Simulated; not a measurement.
# Sr4F4Zn4P4Li4NiSi2S7, PBE: a self-consistent calculation at fixed positions

Program: an electronic-structure code (development build), plane waves with its own PAW datasets. The cell is a stack of two films. It was generated, and needn't be a real material.

## Input

Lengths are in Å, energies in eV and positions fractional. Keys for the starting density, mixing and convergence are left out.

```yaml
crystal:
  lattice:
    - [8.647244, -0.013864, -0.066981]
    - [-0.00889, 5.463665, -0.189841]
    - [-0.095218, -0.420871, 12.526452]
  atoms:
    - { symbol: Sr, position: [0.020897, 0.52289, 0.053762] }
    - { symbol: Sr, position: [0.03011, 0.030818, 0.319741] }
    - { symbol: Sr, position: [0.321724, 0.003275, 0.061979] }
    - { symbol: Sr, position: [0.32647, 0.56526, 0.323098] }
    - { symbol: F, position: [0.190072, 0.258909, 0.193886] }
    - { symbol: F, position: [0.165067, 0.794531, 0.456386] }
    - { symbol: F, position: [0.198104, 0.807589, 0.190869] }
    - { symbol: F, position: [0.206552, 0.259772, 0.460566] }
    - { symbol: Zn, position: [0.641455, 0.241694, 0.178264] }
    - { symbol: Zn, position: [0.686635, 0.776416, 0.442096] }
    - { symbol: Zn, position: [0.688519, 0.750499, 0.177129] }
    - { symbol: Zn, position: [0.669756, 0.272722, 0.448646] }
    - { symbol: P, position: [0.849729, 0.048237, 0.065385] }
    - { symbol: P, position: [0.841252, 0.461619, 0.339268] }
    - { symbol: P, position: [0.510028, 0.48643, 0.056161] }
    - { symbol: P, position: [0.486756, 0.988207, 0.300845] }
    - { symbol: Li, position: [0.925058, 0.815434, 0.580349] }
    - { symbol: Li, position: [0.166833, 0.301717, 0.637357] }
    - { symbol: Ni, position: [0.060147, 0.813567, 0.837343], spin: 2.0 }
    - { symbol: Li, position: [0.665524, 0.77776, 0.934893] }
    - { symbol: Li, position: [0.511718, 0.830225, 0.707559] }
    - { symbol: Si, position: [0.780236, 0.324121, 0.753744] }
    - { symbol: Si, position: [0.376697, 0.309158, 0.898714] }
    - { symbol: S, position: [0.685129, 0.042363, 0.653733] }
    - { symbol: S, position: [0.377578, 0.583104, 0.572578] }
    - { symbol: S, position: [0.875375, 0.074755, 0.87859] }
    - { symbol: S, position: [0.258129, 0.067114, 0.787911] }
    - { symbol: S, position: [0.95065, 0.503906, 0.723478] }
    - { symbol: S, position: [0.227241, 0.50345, 0.933182] }
    - { symbol: S, position: [0.577583, 0.519233, 0.837274] }
kpoints:
  mp_grid: { grid: [2, 4, 2], shift: [0.5, 0.5, 0.5] }
magnetization:
  spin_polarized: true
scf:
  occupations: { method: fermi_dirac, width: 0.0403 }
hamiltonian:
  pseudopotentials: { kind: paw }
  xc: pbe
basis:
  ecutwfc: 420
```

## Result

- Free energy: -47966.3939 eV per cell, -1598.8798 eV per atom (its zero depends on the PAW datasets)
- Energy extrapolated to zero smearing: -47966.3642 eV per cell
- Valence electrons: 216
- k-points at the start of the run: 8
- Spin: collinear

Electrons near each atom are the smooth valence density's integral over a sphere (radii in Å: Sr 1.40, F 0.96, Zn 1.40, P 1.39, Li 1.40, Ni 1.38, Si 1.40, S 1.32). The spheres may overlap, only waves up to 11 Å⁻¹ are summed, and the values aren't ionic charges. The spin moments are the program's own, from other spheres that don't overlap.

| Atom | Electrons | Spin moment, μB |
|---|---|---|
| Sr 1 | 8.20 | 0.00 |
| Sr 2 | 8.06 | 0.00 |
| Sr 3 | 8.14 | 0.00 |
| Sr 4 | 8.08 | 0.00 |
| F 5 | 6.71 | 0.00 |
| F 6 | 6.65 | 0.04 |
| F 7 | 6.74 | 0.00 |
| F 8 | 6.65 | 0.01 |
| Zn 9 | 11.32 | 0.00 |
| Zn 10 | 11.06 | 0.00 |
| Zn 11 | 11.15 | 0.00 |
| Zn 12 | 11.06 | 0.00 |
| P 13 | 4.45 | -0.01 |
| P 14 | 4.38 | -0.01 |
| P 15 | 4.54 | 0.01 |
| P 16 | 4.36 | 0.00 |
| Li 17 | 2.46 | 0.00 |
| Li 18 | 2.65 | 0.00 |
| Ni 19 | 17.66 | 0.28 |
| Li 20 | 3.28 | 0.00 |
| Li 21 | 3.19 | 0.00 |
| Si 22 | 4.38 | 0.00 |
| Si 23 | 4.75 | 0.00 |
| S 24 | 5.47 | 0.00 |
| S 25 | 5.04 | 0.28 |
| S 26 | 5.46 | 0.00 |
| S 27 | 5.46 | 0.02 |
| S 28 | 5.75 | 0.01 |
| S 29 | 6.04 | 0.00 |
| S 30 | 5.54 | 0.01 |

Long-wave Fourier components of the smooth valence density, as its integral over the cell times exp(-iG·r), in electrons:

| h k l | d, Å | Re | Im |
|---|---|---|---|
| 0 0 1 | 12.503 | 7.97 | -23.0 |
| 1 0 0 | 8.646 | 6.75 | -2.74 |
| 1 0 -1 | 7.164 | 5.85 | -26.1 |
| 1 0 1 | 7.061 | 13.4 | 7.25 |
| 0 0 2 | 6.252 | -7.86 | 15.6 |
| 0 1 0 | 5.454 | 5.42 | 12.2 |
| 0 1 -1 | 5.129 | 9.46 | 4.70 |
| 1 0 -2 | 5.104 | -13.8 | -15.5 |
| 1 0 2 | 5.029 | 0.82 | 15.3 |
| 0 1 1 | 4.879 | -7.06 | 3.03 |
| 1 -1 0 | 4.621 | 5.42 | -10.4 |
| 1 1 0 | 4.605 | 12.2 | 12.6 |
| 1 1 -1 | 4.417 | 8.21 | -1.01 |
| 1 -1 1 | 4.406 | 5.96 | -12.8 |

This state isn't known to be the ground state.
